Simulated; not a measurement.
# Cu2Ge2Cl2, PBEsol: a self-consistent calculation at fixed positions

Program: an electronic-structure code (development build), plane waves with its own PAW datasets. The cell is a known structure type with other elements put in, at an estimated volume. It was generated, and needn't be a real material.

## Input

Lengths are in Å, energies in eV and positions fractional. Keys for the starting density, mixing and convergence are left out.

```yaml
crystal:
  lattice:
    - [3.77777229, 0.0, 0.0]
    - [0.0, 3.767336, 0.0]
    - [0.0, 0.0, 8.00428509]
  atoms:
    - { symbol: Cu, position: [0.0, 0.5, 0.07] }
    - { symbol: Cu, position: [0.5, 0.0, 0.93] }
    - { symbol: Ge, position: [0.0, 0.0, 0.94] }
    - { symbol: Ge, position: [0.5, 0.5, 0.06] }
    - { symbol: Cl, position: [0.0, 0.0, 0.3] }
    - { symbol: Cl, position: [0.5, 0.5, 0.7] }
kpoints:
  mp_grid: { grid: [5, 5, 3], shift: [0.0, 0.0, 0.5] }
magnetization:
  spin_polarized: false
scf:
  occupations: { method: fermi_dirac }
  lower_state_search: "off"
hamiltonian:
  pseudopotentials: { kind: paw }
  xc: pbesol
basis:
  ecutwfc: 420
```

## Result

- Free energy: -23797.9108 eV per cell, -3966.3185 eV per atom (its zero depends on the PAW datasets)
- Energy extrapolated to zero smearing: -23797.8790 eV per cell
- Valence electrons: 80
- k-points at the start of the run: 18
- Spin: not polarised

Electrons near each atom are the smooth valence density's integral over a sphere (radii in Å: Cu 1.40, Ge 1.40, Cl 1.28). The spheres may overlap, only waves up to 11 Å⁻¹ are summed, and the values aren't ionic charges.

| Atom | Electrons |
|---|---|
| Cu 1 | 20.37 |
| Cu 2 | 20.37 |
| Ge 3 | 14.75 |
| Ge 4 | 14.75 |
| Cl 5 | 6.10 |
| Cl 6 | 6.10 |

Long-wave Fourier components of the smooth valence density, as its integral over the cell times exp(-iG·r), in electrons:

| h k l | d, Å | Re | Im |
|---|---|---|---|
| 0 0 1 | 8.004 | 53.1 | 0.00 |
| 0 0 2 | 4.002 | 29.2 | 0.00 |
| 1 0 1 | 3.416 | 0.00 | -13.2 |
| 1 0 -1 | 3.416 | 0.00 | 13.2 |
| 0 1 1 | 3.409 | 0.00 | 12.8 |
| 0 1 -1 | 3.409 | 0.00 | -12.8 |
| 1 0 2 | 2.747 | 0.00 | -5.41 |
| 1 0 -2 | 2.747 | 0.00 | 5.41 |
| 0 1 2 | 2.743 | 0.00 | 37.5 |
| 0 1 -2 | 2.743 | 0.00 | -37.5 |
| 0 0 3 | 2.668 | 19.5 | 0.00 |
| 1 1 0 | 2.668 | -3.84 | 0.00 |
| 1 -1 0 | 2.668 | -3.84 | 0.00 |
| 1 1 1 | 2.531 | -9.55 | 0.00 |

This state isn't known to be the ground state.
